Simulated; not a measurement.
# PbCu6O8, PBE +U: a self-consistent calculation at fixed positions

Program: an electronic-structure code (development build), plane waves with its own PAW datasets. The cell matches entry 9007697 of the Crystallography Open Database, at 0.986 times its volume per atom.

## Input

Lengths are in Å, energies in eV and positions fractional. Keys for the starting density, mixing and convergence are left out.

```yaml
crystal:
  lattice:
    - [0.0, 4.63526109, 4.63526109]
    - [4.63526109, 0.0, 4.63526109]
    - [4.63526109, 4.63526109, 0.0]
  atoms:
    - { symbol: Pb, position: [0.0, 0.0, 0.0] }
    - { symbol: Cu, position: [0.0, 0.0, 0.5], spin: 1.0 }
    - { symbol: Cu, position: [0.5, 0.5, 0.0], spin: 1.0 }
    - { symbol: Cu, position: [0.5, 0.0, 0.0], spin: 1.0 }
    - { symbol: Cu, position: [0.0, 0.5, 0.5], spin: -1.0 }
    - { symbol: Cu, position: [0.5, 0.0, 0.5], spin: -1.0 }
    - { symbol: Cu, position: [0.0, 0.5, 0.0], spin: -1.0 }
    - { symbol: O, position: [0.145, 0.145, 0.145] }
    - { symbol: O, position: [0.435, 0.855, 0.855] }
    - { symbol: O, position: [0.145, 0.145, 0.565] }
    - { symbol: O, position: [0.855, 0.435, 0.855] }
    - { symbol: O, position: [0.565, 0.145, 0.145] }
    - { symbol: O, position: [0.855, 0.855, 0.855] }
    - { symbol: O, position: [0.145, 0.565, 0.145] }
    - { symbol: O, position: [0.855, 0.855, 0.435] }
kpoints:
  mp_grid: { grid: [4, 4, 4], shift: [0.0, 0.0, 0.0] }
magnetization:
  spin_polarized: true
scf:
  occupations: { method: fermi_dirac, width: 0.0144 }
hamiltonian:
  pseudopotentials: { kind: paw }
  xc: pbe
  hubbard:
    projectors: all-electron-ortho-atomic
    sites: [{ species: Cu, l: d, u: 2.7, j: 0.74 }]
total_charge: 2
basis:
  ecutwfc: 420
```

## Result

- Free energy: -56200.4053 eV per cell, -3746.6937 eV per atom (its zero depends on the PAW datasets)
- Energy extrapolated to zero smearing: -56200.4044 eV per cell
- Valence electrons: 174
- k-points at the start of the run: 24
- Spin: collinear
- Total spin moment of the cell: about 0.0 μB

Electrons near each atom are the smooth valence density's integral over a sphere (radii in Å: Pb 1.40, Cu 1.40, O 0.95). The spheres may overlap, only waves up to 11 Å⁻¹ are summed, and the values aren't ionic charges. The spin moments are the program's own, from other spheres that don't overlap.

| Atom | Electrons | Spin moment, μB |
|---|---|---|
| Pb 1 | 11.88 | 0.00 |
| Cu 2 | 18.98 | 0.34 |
| Cu 3 | 18.98 | 0.34 |
| Cu 4 | 18.98 | 0.35 |
| Cu 5 | 18.98 | -0.35 |
| Cu 6 | 18.98 | -0.34 |
| Cu 7 | 18.98 | -0.34 |
| O 8 | 5.59 | 0.04 |
| O 9 | 5.59 | 0.04 |
| O 10 | 5.59 | -0.04 |
| O 11 | 5.59 | -0.04 |
| O 12 | 5.59 | 0.04 |
| O 13 | 5.59 | 0.04 |
| O 14 | 5.59 | -0.04 |
| O 15 | 5.59 | -0.04 |

Long-wave Fourier components of the smooth valence density, as its integral over the cell times exp(-iG·r), in electrons:

| h k l | d, Å | Re | Im |
|---|---|---|---|
| 0 0 1 | 5.352 | 21.1 | 0.00 |
| 0 1 0 | 5.352 | 21.1 | 0.00 |
| 1 0 0 | 5.352 | 21.1 | 0.00 |
| 1 1 1 | 5.352 | 21.1 | 0.00 |
| 0 1 1 | 4.635 | -33.6 | 0.00 |
| 1 0 1 | 4.635 | -33.6 | 0.00 |
| 1 1 0 | 4.635 | -33.6 | 0.00 |
| 0 1 -1 | 3.278 | -19.4 | 0.00 |
| 1 0 -1 | 3.278 | -19.4 | 0.00 |
| 1 1 2 | 3.278 | -19.4 | 0.00 |
| 1 2 1 | 3.278 | -19.4 | 0.00 |
| 1 -1 0 | 3.278 | -19.4 | 0.00 |
| 2 1 1 | 3.278 | -19.4 | 0.00 |
| 0 1 2 | 2.795 | -4.71 | 0.00 |

A later search on this cell and these settings reached a state 1.5 meV per atom lower, so the state above isn't the ground state.
